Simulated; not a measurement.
# Mo2S4, a composed functional: a self-consistent calculation at fixed positions

Program: an electronic-structure code (development build), plane waves with its own PAW datasets. The cell is a known structure type with other elements put in, then strained and with its atoms displaced. It was generated, and needn't be a real material.

## Input

Lengths are in Å, energies in eV and positions fractional. Keys for the starting density, mixing and convergence are left out.

```yaml
crystal:
  lattice:
    - [3.068703, 0.053007, -0.028443]
    - [-1.488446, 2.558961, -0.026758]
    - [-0.112314, -0.186853, 12.115974]
  atoms:
    - { symbol: Mo, position: [0.407959, 0.854146, 0.259557] }
    - { symbol: Mo, position: [0.698275, 0.389864, 0.731969] }
    - { symbol: S, position: [0.323462, 0.62094, 0.635767] }
    - { symbol: S, position: [0.602002, 0.31237, 0.100473] }
    - { symbol: S, position: [0.437606, 0.741899, 0.905848] }
    - { symbol: S, position: [0.64555, 0.267297, 0.403418] }
kpoints:
  mp_grid: { grid: [7, 7, 2], shift: [0.5, 0.5, 0.0] }
magnetization:
  spin_polarized: false
scf:
  occupations: { method: cold, width: 0.026 }
  lower_state_search: "off"
hamiltonian:
  pseudopotentials: { kind: paw }
  xc: { exchange: r2scan, correlation: pbesol }
basis:
  ecutwfc: 500
```

## Result

- Free energy: -13581.9170 eV per cell, -2263.6528 eV per atom (its zero depends on the PAW datasets)
- Energy extrapolated to zero smearing: -13581.9169 eV per cell
- Valence electrons: 52
- k-points at the start of the run: 50
- Spin: not polarised

Electrons near each atom are the smooth valence density's integral over a sphere (radii in Å: Mo 1.40, S 1.32). The spheres may overlap, only waves up to 11 Å⁻¹ are summed, and the values aren't ionic charges.

| Atom | Electrons |
|---|---|
| Mo 1 | 13.06 |
| Mo 2 | 13.63 |
| S 3 | 6.49 |
| S 4 | 5.37 |
| S 5 | 5.19 |
| S 6 | 5.73 |

Long-wave Fourier components of the smooth valence density, as its integral over the cell times exp(-iG·r), in electrons:

| h k l | d, Å | Re | Im |
|---|---|---|---|
| 0 0 1 | 12.110 | -1.40 | 0.79 |
| 0 0 2 | 6.055 | -18.9 | -1.65 |
| 0 0 3 | 4.037 | 7.21 | -1.06 |
| 0 0 4 | 3.027 | 5.82 | 4.41 |
| 1 0 0 | 2.678 | -13.7 | 2.98 |
| 1 0 -1 | 2.633 | 5.88 | -3.63 |
| 1 -1 0 | 2.598 | -11.6 | -3.49 |
| 1 0 1 | 2.598 | -6.87 | 3.00 |
| 0 1 0 | 2.583 | -3.49 | 0.39 |
| 0 1 -1 | 2.542 | -4.08 | 10.4 |
| 1 -1 1 | 2.541 | 5.10 | 4.39 |
| 1 -1 -1 | 2.540 | -2.59 | -3.52 |
| 0 1 1 | 2.511 | 5.56 | -8.32 |
| 1 0 -2 | 2.478 | 5.38 | -1.07 |

This state isn't known to be the ground state.
